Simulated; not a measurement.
# F6Rb2Th, PBE: a self-consistent calculation at fixed positions

Program: an electronic-structure code (development build), plane waves with its own PAW datasets. The cell is strained, with displaced atoms. It was generated, and needn't be a real material.

## Input

Lengths are in Å, energies in eV and positions fractional. Keys for the starting density, mixing and convergence are left out.

```yaml
crystal:
  lattice:
    - [3.420259, 5.910198, -0.112598]
    - [-3.383919, 5.889217, -0.077347]
    - [-0.01971, -0.061316, 3.863715]
  atoms:
    - { symbol: F, position: [0.186331, 0.777177, 0.511303] }
    - { symbol: F, position: [0.769658, 0.007106, 0.512111] }
    - { symbol: F, position: [0.959244, 0.222297, 0.5489] }
    - { symbol: Rb, position: [0.359932, 0.307553, 0.538975] }
    - { symbol: Rb, position: [0.665591, 0.678412, 0.451938] }
    - { symbol: F, position: [0.63925, 0.385562, 0.00592] }
    - { symbol: F, position: [0.361683, 0.980527, 0.03921] }
    - { symbol: F, position: [0.962299, 0.660067, 0.069981] }
    - { symbol: Th, position: [0.029669, 0.945044, 0.03076] }
kpoints:
  mp_grid: { grid: [3, 3, 5], shift: [0.5, 0.5, 0.0] }
magnetization:
  spin_polarized: true
scf:
  occupations: { method: fermi_dirac }
hamiltonian:
  pseudopotentials: { kind: paw }
  xc: pbe
basis:
  ecutwfc: 420
```

## Result

- Free energy: -24632.1651 eV per cell, -2736.9072 eV per atom (its zero depends on the PAW datasets)
- Energy extrapolated to zero smearing: -24632.1651 eV per cell
- Valence electrons: 72
- k-points at the start of the run: 23
- Spin: collinear, with every site's spin moment under 0.01 μB

Electrons near each atom are the smooth valence density's integral over a sphere (radii in Å: F 0.96, Rb 1.40, Th 1.40). The spheres may overlap, only waves up to 11 Å⁻¹ are summed, and the values aren't ionic charges.

| Atom | Electrons |
|---|---|
| F 1 | 6.81 |
| F 2 | 6.73 |
| F 3 | 6.69 |
| Rb 4 | 7.49 |
| Rb 5 | 7.53 |
| F 6 | 6.66 |
| F 7 | 6.70 |
| F 8 | 6.73 |
| Th 9 | 8.52 |

Long-wave Fourier components of the smooth valence density, as its integral over the cell times exp(-iG·r), in electrons:

| h k l | d, Å | Re | Im |
|---|---|---|---|
| 1 0 0 | 5.909 | 7.86 | 3.08 |
| 1 1 0 | 5.897 | 9.38 | 1.50 |
| 0 1 0 | 5.878 | 9.22 | 4.18 |
| 0 0 1 | 3.862 | -5.40 | -2.96 |
| 2 1 0 | 3.413 | 6.20 | 4.98 |
| 1 -1 0 | 3.402 | 2.42 | -10.6 |
| 1 2 0 | 3.395 | 1.04 | -3.65 |
| 1 1 -1 | 3.279 | -0.39 | -6.34 |
| 1 0 -1 | 3.270 | -2.14 | -1.34 |
| 0 1 -1 | 3.238 | -7.70 | 2.72 |
| 0 1 1 | 3.217 | 4.25 | 3.25 |
| 1 0 1 | 3.197 | -0.26 | -1.85 |
| 1 1 1 | 3.185 | -1.40 | -0.59 |
| 2 0 0 | 2.954 | -0.57 | 1.57 |

This state isn't known to be the ground state.
